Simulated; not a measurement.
# Si6Ni6Pr2, PBE: a self-consistent calculation at fixed positions

Program: an electronic-structure code (development build), plane waves with its own PAW datasets. The cell is a known structure type with other elements put in, then strained and with its atoms displaced. It was generated, and needn't be a real material.

## Input

Lengths are in Å, energies in eV and positions fractional. Keys for the starting density, mixing and convergence are left out.

```yaml
crystal:
  lattice:
    - [-0.072814, 4.044133, -0.028288]
    - [4.045133, -0.072814, -0.109753]
    - [2.325428, 2.073102, -12.507698]
  atoms:
    - { symbol: Si, position: [0.95826, 0.060668, 0.982711] }
    - { symbol: Ni, position: [0.48814, 0.030316, 0.899124] }
    - { symbol: Ni, position: [0.090419, 0.581171, 0.887394] }
    - { symbol: Ni, position: [0.491722, 0.900033, 0.103286] }
    - { symbol: Ni, position: [0.947209, 0.458737, 0.109719] }
    - { symbol: Si, position: [0.770159, 0.226645, 0.485458] }
    - { symbol: Si, position: [0.175477, 0.733839, 0.516587] }
    - { symbol: Si, position: [0.155235, 0.060191, 0.778049] }
    - { symbol: Si, position: [0.814087, 0.949643, 0.207627] }
    - { symbol: Ni, position: [0.234118, 0.214201, 0.609026] }
    - { symbol: Ni, position: [0.815405, 0.748437, 0.388693] }
    - { symbol: Pr, position: [0.284399, 0.315842, 0.313402] }
    - { symbol: Pr, position: [0.681523, 0.674465, 0.688159] }
    - { symbol: Si, position: [0.471258, 0.500673, 0.990699] }
kpoints:
  mp_grid: { grid: [5, 5, 2], shift: [0.0, 0.5, 0.0] }
magnetization:
  spin_polarized: false
scf:
  occupations: { method: fermi_dirac }
  lower_state_search: "off"
hamiltonian:
  pseudopotentials: { kind: paw }
  xc: pbe
basis:
  ecutwfc: 420
```

## Result

- Free energy: -52727.9690 eV per cell, -3766.2835 eV per atom (its zero depends on the PAW datasets)
- Energy extrapolated to zero smearing: -52727.5382 eV per cell
- Valence electrons: 158
- k-points at the start of the run: 26
- Spin: not polarised

Electrons near each atom are the smooth valence density's integral over a sphere (radii in Å: Si 1.40, Ni 1.38, Pr 1.40). The spheres may overlap, only waves up to 11 Å⁻¹ are summed, and the values aren't ionic charges.

| Atom | Electrons |
|---|---|
| Si 1 | 3.95 |
| Ni 2 | 18.31 |
| Ni 3 | 18.30 |
| Ni 4 | 18.14 |
| Ni 5 | 17.93 |
| Si 6 | 3.62 |
| Si 7 | 3.60 |
| Si 8 | 4.03 |
| Si 9 | 3.94 |
| Ni 10 | 18.13 |
| Ni 11 | 18.04 |
| Pr 12 | 10.49 |
| Pr 13 | 10.55 |
| Si 14 | 3.85 |

Long-wave Fourier components of the smooth valence density, as its integral over the cell times exp(-iG·r), in electrons:

| h k l | d, Å | Re | Im |
|---|---|---|---|
| 0 0 1 | 12.424 | 20.4 | 0.62 |
| 0 0 2 | 6.212 | 13.0 | 0.59 |
| 0 0 3 | 4.141 | 1.28 | 0.69 |
| 0 1 1 | 4.021 | 8.00 | 10.8 |
| 1 0 1 | 3.999 | 9.15 | -7.06 |
| 1 0 0 | 3.980 | 2.53 | -6.37 |
| 0 1 0 | 3.952 | -0.52 | 8.97 |
| 0 1 2 | 3.711 | -13.4 | 1.55 |
| 1 0 2 | 3.655 | -4.59 | 3.23 |
| 1 0 -1 | 3.610 | -25.4 | 1.92 |
| 0 1 -1 | 3.554 | -6.80 | 2.68 |
| 0 1 3 | 3.222 | 27.5 | 2.88 |
| 1 0 3 | 3.160 | 33.0 | -3.30 |
| 1 0 -2 | 3.112 | 5.51 | -4.76 |

This state isn't known to be the ground state.
